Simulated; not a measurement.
# O3TiLa, HSE06: a self-consistent calculation at fixed positions

Program: an electronic-structure code (development build), plane waves with its own PAW datasets. The cell is strained, with displaced atoms. It was generated, and needn't be a real material.

## Input

Lengths are in Å, energies in eV and positions fractional. Keys for the starting density, mixing and convergence are left out.

```yaml
crystal:
  lattice:
    - [3.996978, 0.010335, -0.048457]
    - [0.010335, 3.832741, 0.050325]
    - [-0.048457, 0.050325, 3.944564]
  atoms:
    - { symbol: O, position: [0.525657, 0.508257, 0.976184] }
    - { symbol: O, position: [0.991164, 0.49317, 0.514226] }
    - { symbol: O, position: [0.488006, 0.000264, 0.495079] }
    - { symbol: Ti, position: [0.501119, 0.521143, 0.496381], spin: 1.0 }
    - { symbol: La, position: [0.0142, 0.011922, 0.001564] }
kpoints:
  mp_grid: { grid: [3, 3, 3], shift: [0, 0, 0] }
magnetization:
  spin_polarized: true
scf:
  occupations: { method: gaussian, width: 0.0301 }
hamiltonian:
  pseudopotentials: { kind: paw }
  xc: hse06
basis:
  ecutwfc: 420
```

## Result

The hybrid ran on the mesh above. Its free energy and density were then corrected to a 5×5×5 mesh, by adding the change that a PBE run showed between the two meshes.

- Free energy: -10463.6129 eV per cell, -2092.7226 eV per atom (its zero depends on the PAW datasets)
- Valence electrons: 41
- k-points at the start of the run: 14
- Spin: collinear
- Total spin moment of the cell: about 0.2 μB

Electrons near each atom are the smooth valence density's integral over a sphere (radii in Å: O 0.95, Ti 1.40, La 1.40). The spheres may overlap, only waves up to 11 Å⁻¹ are summed, and the values aren't ionic charges. The spin moments are the program's own, from other spheres that don't overlap.

| Atom | Electrons | Spin moment, μB |
|---|---|---|
| O 1 | 5.78 | 0.00 |
| O 2 | 5.77 | 0.00 |
| O 3 | 5.82 | 0.00 |
| Ti 4 | 12.23 | 0.09 |
| La 5 | 8.08 | 0.02 |

Long-wave Fourier components of the smooth valence density, as its integral over the cell times exp(-iG·r), in electrons:

| h k l | d, Å | Re | Im |
|---|---|---|---|
| 1 0 0 | 3.996 | -7.97 | 0.26 |
| 0 0 1 | 3.943 | -8.05 | 0.82 |
| 0 1 0 | 3.832 | -7.99 | 0.75 |
| 1 0 -1 | 2.842 | 6.40 | 0.41 |
| 0 1 1 | 2.784 | 5.91 | -1.81 |
| 1 1 0 | 2.774 | 5.74 | -3.19 |
| 1 0 1 | 2.773 | 5.87 | 0.41 |
| 1 -1 0 | 2.758 | 5.79 | -0.05 |
| 0 1 -1 | 2.713 | 5.66 | 0.30 |
| 1 -1 -1 | 2.299 | 7.38 | -1.00 |
| 1 1 1 | 2.271 | 7.34 | 0.47 |
| 1 1 -1 | 2.267 | 7.08 | 0.13 |
| 1 -1 1 | 2.223 | 7.14 | -0.61 |
| 2 0 0 | 1.998 | 15.1 | -0.47 |

This state isn't known to be the ground state. A hybrid can settle in a wrong state on a partly filled d or f shell, so these values are doubtful.
